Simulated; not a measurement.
# Na4Fe4F12, a composed functional: a self-consistent calculation at fixed positions

Program: an electronic-structure code (development build), plane waves with its own PAW datasets. The cell is strained, with displaced atoms. It was generated, and needn't be a real material.

## Input

Lengths are in Å, energies in eV and positions fractional. Keys for the starting density, mixing and convergence are left out.

```yaml
crystal:
  lattice:
    - [6.570686, 0.155828, 0.063897]
    - [1.515924, -5.220072, 0.06003]
    - [3.209398, 0.142291, -7.319054]
  atoms:
    - { symbol: Na, position: [0.462993, 0.49572, 0.734979] }
    - { symbol: Na, position: [0.008316, 0.524051, 0.738553] }
    - { symbol: Na, position: [0.977006, 0.488115, 0.27946] }
    - { symbol: Na, position: [0.508311, 0.491141, 0.233797] }
    - { symbol: Fe, position: [0.959251, 0.041324, 0.001944] }
    - { symbol: Fe, position: [0.49234, 0.022652, 0.003332] }
    - { symbol: Fe, position: [0.223651, 0.00084, 0.521016] }
    - { symbol: Fe, position: [0.718822, 0.00575, 0.510319] }
    - { symbol: F, position: [0.146198, 0.889794, 0.729215] }
    - { symbol: F, position: [0.641883, 0.849526, 0.748864] }
    - { symbol: F, position: [0.339055, 0.156546, 0.255679] }
    - { symbol: F, position: [0.832741, 0.219748, 0.22182] }
    - { symbol: F, position: [0.305535, 0.720768, 0.045605] }
    - { symbol: F, position: [0.755765, 0.717992, 0.071689] }
    - { symbol: F, position: [0.44537, 0.255348, 0.54898] }
    - { symbol: F, position: [0.919009, 0.289484, 0.574596] }
    - { symbol: F, position: [0.234873, 0.234139, 0.953398] }
    - { symbol: F, position: [0.76861, 0.243588, 0.951716] }
    - { symbol: F, position: [0.063164, 0.77681, 0.428786] }
    - { symbol: F, position: [0.620672, 0.726783, 0.486048] }
kpoints:
  mp_grid: { grid: [3, 4, 3], shift: [0.5, 0.0, 0.0] }
magnetization:
  spin_polarized: false
scf:
  occupations: { method: cold, width: 0.1437 }
  lower_state_search: "off"
hamiltonian:
  pseudopotentials: { kind: paw }
  xc: { exchange: r2scan, correlation: pbe }
basis:
  ecutwfc: 500
```

## Result

- Free energy: -33618.2459 eV per cell, -1680.9123 eV per atom (its zero depends on the PAW datasets)
- Energy extrapolated to zero smearing: -33618.2459 eV per cell
- Valence electrons: 184
- k-points at the start of the run: 19
- Spin: not polarised

Electrons near each atom are the smooth valence density's integral over a sphere (radii in Å: Na 1.40, Fe 1.40, F 0.96). The spheres may overlap, only waves up to 11 Å⁻¹ are summed, and the values aren't ionic charges.

| Atom | Electrons |
|---|---|
| Na 1 | 8.36 |
| Na 2 | 8.25 |
| Na 3 | 8.36 |
| Na 4 | 8.35 |
| Fe 5 | 16.66 |
| Fe 6 | 15.41 |
| Fe 7 | 16.12 |
| Fe 8 | 15.86 |
| F 9 | 6.90 |
| F 10 | 6.76 |
| F 11 | 6.76 |
| F 12 | 6.80 |
| F 13 | 6.70 |
| F 14 | 6.71 |
| F 15 | 6.78 |
| F 16 | 6.72 |
| F 17 | 6.75 |
| F 18 | 6.93 |
| F 19 | 6.72 |
| F 20 | 6.78 |

Long-wave Fourier components of the smooth valence density, as its integral over the cell times exp(-iG·r), in electrons:

| h k l | d, Å | Re | Im |
|---|---|---|---|
| 0 0 1 | 7.349 | -1.61 | 3.17 |
| 1 0 0 | 5.863 | -0.90 | 5.63 |
| 1 0 1 | 5.801 | 1.86 | 1.80 |
| 0 1 0 | 5.254 | 34.3 | -8.65 |
| 1 1 0 | 4.493 | -0.85 | -4.80 |
| 1 1 1 | 4.425 | 2.00 | -2.46 |
| 0 1 -1 | 4.311 | 7.29 | -12.9 |
| 0 1 1 | 4.238 | -5.35 | -0.94 |
| 1 0 -1 | 3.907 | -6.31 | 1.32 |
| 1 0 2 | 3.853 | -0.17 | 11.7 |
| 0 0 2 | 3.675 | 34.8 | -14.1 |
| 1 -1 1 | 3.518 | -6.23 | 12.1 |
| 1 -1 0 | 3.511 | -0.77 | 0.51 |
| 1 1 -1 | 3.430 | 5.66 | -2.57 |

This state isn't known to be the ground state.
